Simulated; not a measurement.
# Ca2H6, a composed functional: a self-consistent calculation at fixed positions

Program: an electronic-structure code (development build), plane waves with its own PAW datasets. The cell is a known structure type with other elements put in, at an estimated volume. It was generated, and needn't be a real material.

## Input

Lengths are in Å, energies in eV and positions fractional. Keys for the starting density, mixing and convergence are left out.

```yaml
crystal:
  lattice:
    - [4.861889, 0.0, 0.0]
    - [2.430944, -4.257993, 0.0]
    - [1.57898, 0.0, -4.588289]
  atoms:
    - { symbol: Ca, position: [0.1666, 0.6668, 0.0] }
    - { symbol: Ca, position: [0.8334, 0.3332, 0.0] }
    - { symbol: H, position: [0.2309, 0.0, 0.7538] }
    - { symbol: H, position: [0.7691, 0.0, 0.2462] }
    - { symbol: H, position: [0.928, 0.6508, 0.7579] }
    - { symbol: H, position: [0.4212, 0.6508, 0.2421] }
    - { symbol: H, position: [0.072, 0.3492, 0.2421] }
    - { symbol: H, position: [0.5788, 0.3492, 0.7579] }
kpoints:
  mp_grid: { grid: [5, 4, 4], shift: [0.5, 0.0, 0.0] }
magnetization:
  spin_polarized: false
scf:
  occupations: { method: gaussian, width: 0.0214 }
  lower_state_search: "off"
hamiltonian:
  pseudopotentials: { kind: paw }
  xc: { exchange: rpbe, correlation: lda }
basis:
  ecutwfc: 420
```

## Result

- Free energy: -3778.1870 eV per cell, -472.2734 eV per atom (its zero depends on the PAW datasets)
- Energy extrapolated to zero smearing: -3778.1866 eV per cell
- Valence electrons: 26
- k-points at the start of the run: 42
- Spin: not polarised

Electrons near each atom are the smooth valence density's integral over a sphere (radii in Å: Ca 1.40, H 0.66). The spheres may overlap, only waves up to 11 Å⁻¹ are summed, and the values aren't ionic charges.

| Atom | Electrons |
|---|---|
| Ca 1 | 8.94 |
| Ca 2 | 8.94 |
| H 3 | 0.68 |
| H 4 | 0.68 |
| H 5 | 0.69 |
| H 6 | 0.69 |
| H 7 | 0.69 |
| H 8 | 0.69 |

Long-wave Fourier components of the smooth valence density, as its integral over the cell times exp(-iG·r), in electrons:

| h k l | d, Å | Re | Im |
|---|---|---|---|
| 0 0 1 | 4.588 | 15.0 | 0.00 |
| 0 1 0 | 4.258 | -7.41 | 0.00 |
| 1 0 0 | 4.045 | 7.19 | 0.00 |
| 1 1 0 | 4.045 | 7.19 | 0.00 |
| 1 0 1 | 3.586 | 6.63 | 0.00 |
| 1 1 1 | 3.586 | 6.63 | 0.00 |
| 0 1 1 | 3.121 | -5.96 | 0.00 |
| 0 1 -1 | 3.121 | -5.95 | 0.00 |
| 1 0 -1 | 2.678 | 5.10 | 0.00 |
| 1 1 -1 | 2.678 | 5.11 | 0.00 |
| 1 2 0 | 2.415 | -9.20 | 0.00 |
| 1 -1 0 | 2.415 | -9.21 | 0.00 |
| 2 1 1 | 2.390 | 9.25 | 0.00 |
| 1 2 1 | 2.306 | -5.11 | 0.00 |

This state isn't known to be the ground state.
